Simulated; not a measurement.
# TeZn, a composed functional +U: a self-consistent calculation at fixed positions

Program: an electronic-structure code (development build), plane waves with its own PAW datasets. The cell is a known structure type with other elements put in, then strained and with its atoms displaced. It was generated, and needn't be a real material.

## Input

Lengths are in Å, energies in eV and positions fractional. Keys for the starting density, mixing and convergence are left out.

```yaml
crystal:
  lattice:
    - [0.004667, 2.959474, 3.122681]
    - [3.016215, 0.039013, 3.088335]
    - [3.04769, 2.956603, 0.007538]
  atoms:
    - { symbol: Te, position: [0.230559, 0.229878, 0.271011] }
    - { symbol: Zn, position: [0.963135, 0.032229, 0.000498] }
kpoints:
  mp_grid: { grid: [5, 5, 5], shift: [0.5, 0.0, 0.0] }
magnetization:
  spin_polarized: false
scf:
  occupations: { method: fermi_dirac }
  lower_state_search: "off"
hamiltonian:
  pseudopotentials: { kind: paw }
  xc: { exchange: { pbe: 0.39, rpbe: 0.61 }, correlation: pbesol }
  hubbard:
    projectors: all-electron-ortho-atomic
    sites: [{ species: Te, l: p, u_eff: 2.29 }]
basis:
  ecutwfc: 420
```

## Result

- Free energy: -10323.2066 eV per cell, -5161.6033 eV per atom (its zero depends on the PAW datasets)
- Energy extrapolated to zero smearing: -10323.2066 eV per cell
- Valence electrons: 28
- k-points at the start of the run: 63
- Spin: not polarised

Electrons near each atom are the smooth valence density's integral over a sphere (radii in Å: Te 1.40, Zn 1.40). The spheres may overlap, only waves up to 11 Å⁻¹ are summed, and the values aren't ionic charges.

| Atom | Electrons |
|---|---|
| Te 1 | 14.33 |
| Zn 2 | 11.27 |

Eigenvalues of the Hubbard occupation matrices (for one spin):

- Te 1 5p: 0.84 0.85 0.88

Long-wave Fourier components of the smooth valence density, as the integral over the cell of the density times exp(-iG·r), in electrons:

| h k l | d, Å | Re | Im |
|---|---|---|---|
| 1 1 1 | 3.509 | 7.82 | 10.9 |
| 1 0 0 | 3.500 | 10.1 | -8.52 |
| 0 0 1 | 3.496 | 7.65 | -10.6 |
| 0 1 0 | 3.448 | 10.1 | -12.3 |
| 1 1 0 | 3.101 | -0.87 | -2.14 |
| 0 1 1 | 3.029 | -1.24 | -1.67 |
| 1 0 1 | 2.938 | -1.15 | 1.98 |
| 1 0 -1 | 2.177 | 13.1 | 3.26 |
| 1 2 1 | 2.158 | 13.1 | 0.37 |
| 2 1 1 | 2.148 | 12.9 | 3.27 |
| 1 1 2 | 2.122 | 13.1 | 0.06 |
| 0 1 -1 | 2.118 | 12.8 | 0.29 |
| 1 -1 0 | 2.096 | 12.4 | 2.79 |
| 2 1 0 | 1.866 | 3.82 | 6.54 |

This state isn't known to be the ground state.
